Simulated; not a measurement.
# Mn2Cl4, a composed functional: a self-consistent calculation at fixed positions

Program: an electronic-structure code (development build), plane waves with its own PAW datasets. The cell is a known structure type with other elements put in, at an estimated volume. It was generated, and needn't be a real material.

## Input

Lengths are in Å, energies in eV and positions fractional. Keys for the starting density, mixing and convergence are left out.

```yaml
crystal:
  lattice:
    - [0.0, 4.98524574, 0.0]
    - [4.98524574, 0.0, 0.0]
    - [2.49262287, 2.49262287, -6.19035658]
  atoms:
    - { symbol: Mn, position: [0.125, 0.875, 0.25], spin: 4.5 }
    - { symbol: Mn, position: [0.875, 0.125, 0.75], spin: -4.5 }
    - { symbol: Cl, position: [0.9118, 0.6618, 0.6764], spin: 0.0 }
    - { symbol: Cl, position: [0.6618, 0.9118, 0.1764], spin: 0.0 }
    - { symbol: Cl, position: [0.0882, 0.3382, 0.3236], spin: 0.0 }
    - { symbol: Cl, position: [0.3382, 0.0882, 0.8236], spin: 0.0 }
kpoints:
  mp_grid: { grid: [2, 2, 2], shift: [0, 0, 0] }
magnetization:
  spin_polarized: true
scf:
  occupations: { method: fermi_dirac, width: 0.0204 }
hamiltonian:
  pseudopotentials: { kind: paw }
  xc:
    exchange: pbe
    correlation: pbe
    exx: { coeff: 0.355, omega: 0.29 }
basis:
  ecutwfc: 420
```

## Result

The hybrid ran on the mesh above. Its free energy and density were then corrected to a 4×4×3 mesh, by adding the change that a PBE run showed between the two meshes.

- Free energy: -12127.3033 eV per cell, -2021.2172 eV per atom (its zero depends on the PAW datasets)
- Valence electrons: 58
- k-points at the start of the run: 4
- Spin: collinear
- Total spin moment of the cell: about 0.0 μB

Electrons near each atom are the smooth valence density's integral over a sphere (radii in Å: Mn 1.40, Cl 1.28). The spheres may overlap, only waves up to 11 Å⁻¹ are summed, and the values aren't ionic charges. The spin moments are the program's own, from other spheres that don't overlap.

| Atom | Electrons | Spin moment, μB |
|---|---|---|
| Mn 1 | 13.73 | 4.56 |
| Mn 2 | 13.73 | -4.56 |
| Cl 3 | 6.29 | -0.02 |
| Cl 4 | 6.29 | 0.02 |
| Cl 5 | 6.29 | 0.02 |
| Cl 6 | 6.29 | -0.02 |

Long-wave Fourier components of the smooth valence density, as its integral over the cell times exp(-iG·r), in electrons:

| h k l | d, Å | Re | Im |
|---|---|---|---|
| 0 1 0 | 4.624 | 20.8 | 0.00 |
| 0 1 1 | 4.624 | 20.8 | 0.00 |
| 1 0 0 | 4.624 | 20.8 | 0.00 |
| 1 0 1 | 4.624 | -20.8 | 0.00 |
| 0 1 2 | 3.179 | -7.98 | 0.00 |
| 0 1 -1 | 3.179 | -7.98 | 0.00 |
| 1 0 2 | 3.179 | -7.98 | 0.00 |
| 1 0 -1 | 3.179 | 7.98 | 0.00 |
| 0 0 2 | 3.095 | -29.8 | 0.00 |
| 1 1 0 | 3.063 | 7.82 | 0.00 |
| 1 1 2 | 3.063 | -7.82 | 0.00 |
| 1 -1 1 | 3.063 | -7.82 | 0.00 |
| 1 -1 -1 | 3.063 | 7.82 | 0.00 |
| 0 2 1 | 2.493 | 28.6 | 0.00 |

This state isn't known to be the ground state.
